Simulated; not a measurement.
# MoS2, a composed functional: a self-consistent calculation at fixed positions

Program: an electronic-structure code (development build), plane waves with its own PAW datasets. The cell matches entry 4124624 of the Crystallography Open Database, at 0.984 times its volume per atom.

## Input

Lengths are in Å, energies in eV and positions fractional. Keys for the starting density, mixing and convergence are left out.

```yaml
crystal:
  lattice:
    - [1.57711748, 0.91055034, 6.08267006]
    - [-1.57711748, 0.91055034, 6.08267006]
    - [0.0, -1.82110069, 6.08267006]
  atoms:
    - { symbol: Mo, position: [0.0, 0.0, 0.0], spin: 2.0 }
    - { symbol: S, position: [0.75, 0.75, 0.75] }
    - { symbol: S, position: [0.25, 0.25, 0.25] }
kpoints:
  mp_grid: { grid: [7, 7, 7], shift: [0, 0, 0] }
magnetization:
  spin_polarized: true
scf:
  occupations: { method: fermi_dirac }
hamiltonian:
  pseudopotentials: { kind: paw }
  xc: { exchange: pbe, correlation: pbe, exx: { coeff: 0.4 } }
basis:
  ecutwfc: 420
```

## Result

- Free energy: -6766.3940 eV per cell, -2255.4647 eV per atom (its zero depends on the PAW datasets)
- Energy extrapolated to zero smearing: -6766.3920 eV per cell
- Valence electrons: 26
- k-points at the start of the run: 44
- Spin: collinear
- Total spin moment of the cell: about -0.1 μB

Electrons near each atom are the smooth valence density's integral over a sphere (radii in Å: Mo 1.40, S 1.32). The spheres may overlap, only waves up to 11 Å⁻¹ are summed, and the values aren't ionic charges. The spin moments are the program's own, from other spheres that don't overlap.

| Atom | Electrons | Spin moment, μB |
|---|---|---|
| Mo 1 | 13.00 | -0.08 |
| S 2 | 5.56 | 0.01 |
| S 3 | 5.56 | 0.01 |

Long-wave Fourier components of the smooth valence density, as its integral over the cell times exp(-iG·r), in electrons:

| h k l | d, Å | Re | Im |
|---|---|---|---|
| 1 1 1 | 6.083 | 11.8 | 0.00 |
| 2 2 2 | 3.041 | 2.41 | 0.00 |
| 0 1 0 | 2.701 | 6.83 | 0.00 |
| 1 0 0 | 2.701 | 6.83 | 0.00 |
| 0 0 1 | 2.701 | 6.83 | 0.00 |
| 0 1 1 | 2.617 | 2.54 | 0.00 |
| 1 0 1 | 2.617 | 2.54 | 0.00 |
| 1 1 0 | 2.617 | 2.54 | 0.00 |
| 1 2 1 | 2.344 | 8.51 | 0.00 |
| 2 1 1 | 2.344 | 8.51 | 0.00 |
| 1 1 2 | 2.344 | 8.51 | 0.00 |
| 1 2 2 | 2.187 | 4.93 | 0.00 |
| 2 1 2 | 2.187 | 4.93 | 0.00 |
| 2 2 1 | 2.187 | 4.93 | 0.00 |

This state isn't known to be the ground state.
